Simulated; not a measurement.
# ZnSm, PBE: a self-consistent calculation at fixed positions

Program: an electronic-structure code (development build), plane waves with its own PAW datasets. The cell matches entry 1527550 of the Crystallography Open Database, at 1.023 times its volume per atom.

## Input

Lengths are in Å, energies in eV and positions fractional. Keys for the starting density, mixing and convergence are left out.

```yaml
crystal:
  lattice:
    - [3.649371, 0.0, 0.0]
    - [0.0, 3.649371, 0.0]
    - [0.0, 0.0, 3.649371]
  atoms:
    - { symbol: Zn, position: [0.5, 0.5, 0.5] }
    - { symbol: Sm, position: [0.0, 0.0, 0.0] }
kpoints:
  mp_grid: { grid: [5, 5, 5], shift: [0.5, 0.5, 0.5] }
magnetization:
  spin_polarized: false
scf:
  occupations: { method: fermi_dirac }
  lower_state_search: "off"
hamiltonian:
  pseudopotentials: { kind: paw }
  xc: pbe
basis:
  ecutwfc: 420
```

## Result

- Free energy: -11559.7709 eV per cell, -5779.8855 eV per atom (its zero depends on the PAW datasets)
- Energy extrapolated to zero smearing: -11559.3845 eV per cell
- Valence electrons: 28
- k-points at the start of the run: 10
- Spin: not polarised

Electrons near each atom are the smooth valence density's integral over a sphere (radii in Å: Zn 1.40, Sm 1.40). The spheres may overlap, only waves up to 11 Å⁻¹ are summed, and the values aren't ionic charges.

| Atom | Electrons |
|---|---|
| Zn 1 | 11.14 |
| Sm 2 | 13.80 |

Long-wave Fourier components of the smooth valence density, as its integral over the cell times exp(-iG·r), in electrons:

| h k l | d, Å | Re | Im |
|---|---|---|---|
| 0 0 1 | 3.649 | 0.88 | 0.00 |
| 0 1 0 | 3.649 | 0.88 | 0.00 |
| 1 0 0 | 3.649 | 0.88 | 0.00 |
| 0 1 1 | 2.580 | 15.0 | 0.00 |
| 0 1 -1 | 2.580 | 15.0 | 0.00 |
| 1 0 1 | 2.580 | 15.0 | 0.00 |
| 1 0 -1 | 2.580 | 15.0 | 0.00 |
| 1 1 0 | 2.580 | 15.0 | 0.00 |
| 1 -1 0 | 2.580 | 15.0 | 0.00 |
| 1 1 1 | 2.107 | -0.90 | 0.00 |
| 1 1 -1 | 2.107 | -0.90 | 0.00 |
| 1 -1 1 | 2.107 | -0.90 | 0.00 |
| 1 -1 -1 | 2.107 | -0.90 | 0.00 |
| 0 0 2 | 1.825 | 10.2 | 0.00 |

This state isn't known to be the ground state.
